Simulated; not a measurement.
# O2Sr2Br6, PBE: a self-consistent calculation at fixed positions

Program: an electronic-structure code (development build), plane waves with its own PAW datasets. The cell is a known structure type with other elements put in, at an estimated volume. It was generated, and needn't be a real material.

## Input

Lengths are in Å, energies in eV and positions fractional. Keys for the starting density, mixing and convergence are left out.

```yaml
crystal:
  lattice:
    - [0.0, 4.007279, 0.0]
    - [8.753177, -2.003639, 0.0]
    - [3.879224, 0.0, -8.84972]
  atoms:
    - { symbol: O, position: [0.731, 0.462, 0.579] }
    - { symbol: O, position: [0.269, 0.538, 0.421] }
    - { symbol: Sr, position: [0.196, 0.392, 0.6849] }
    - { symbol: Sr, position: [0.804, 0.608, 0.3151] }
    - { symbol: Br, position: [0.33, 0.66, 0.7505] }
    - { symbol: Br, position: [0.67, 0.34, 0.2495] }
    - { symbol: Br, position: [0.6169, 0.2338, 0.9341] }
    - { symbol: Br, position: [0.3831, 0.7662, 0.0659] }
    - { symbol: Br, position: [0.0479, 0.0958, 0.6497] }
    - { symbol: Br, position: [0.9521, 0.9042, 0.3503] }
kpoints:
  mp_grid: { grid: [5, 3, 2], shift: [0.0, 0.0, 0.5] }
magnetization:
  spin_polarized: false
scf:
  occupations: { method: fermi_dirac }
  lower_state_search: "off"
hamiltonian:
  pseudopotentials: { kind: paw }
  xc: pbe
basis:
  ecutwfc: 420
```

## Result

- Free energy: -24921.6208 eV per cell, -2492.1621 eV per atom (its zero depends on the PAW datasets)
- Energy extrapolated to zero smearing: -24921.2482 eV per cell
- Valence electrons: 74
- k-points at the start of the run: 15
- Spin: not polarised

Electrons near each atom are the smooth valence density's integral over a sphere (radii in Å: O 0.95, Sr 1.40, Br 1.40). The spheres may overlap, only waves up to 11 Å⁻¹ are summed, and the values aren't ionic charges.

| Atom | Electrons |
|---|---|
| O 1 | 5.47 |
| O 2 | 5.47 |
| Sr 3 | 8.39 |
| Sr 4 | 8.39 |
| Br 5 | 5.89 |
| Br 6 | 5.89 |
| Br 7 | 5.89 |
| Br 8 | 5.89 |
| Br 9 | 5.86 |
| Br 10 | 5.86 |

Long-wave Fourier components of the smooth valence density, as its integral over the cell times exp(-iG·r), in electrons:

| h k l | d, Å | Re | Im |
|---|---|---|---|
| 0 0 1 | 8.850 | -13.2 | 0.00 |
| 0 1 0 | 8.017 | -19.9 | 0.00 |
| 0 1 1 | 7.667 | 21.7 | 0.00 |
| 0 1 -1 | 5.022 | 0.13 | 0.00 |
| 0 1 2 | 4.767 | -1.51 | 0.00 |
| 0 0 2 | 4.425 | -9.15 | 0.00 |
| 0 2 1 | 4.370 | -17.6 | 0.00 |
| 0 2 0 | 4.008 | 2.92 | 0.00 |
| 1 -1 0 | 3.888 | 0.68 | 0.00 |
| 1 0 0 | 3.888 | 0.68 | 0.00 |
| 0 2 2 | 3.834 | 6.81 | 0.00 |
| 1 -1 -1 | 3.694 | 1.78 | 0.00 |
| 1 0 1 | 3.694 | 1.78 | 0.00 |
| 1 0 -1 | 3.438 | -19.8 | 0.00 |

This state isn't known to be the ground state.
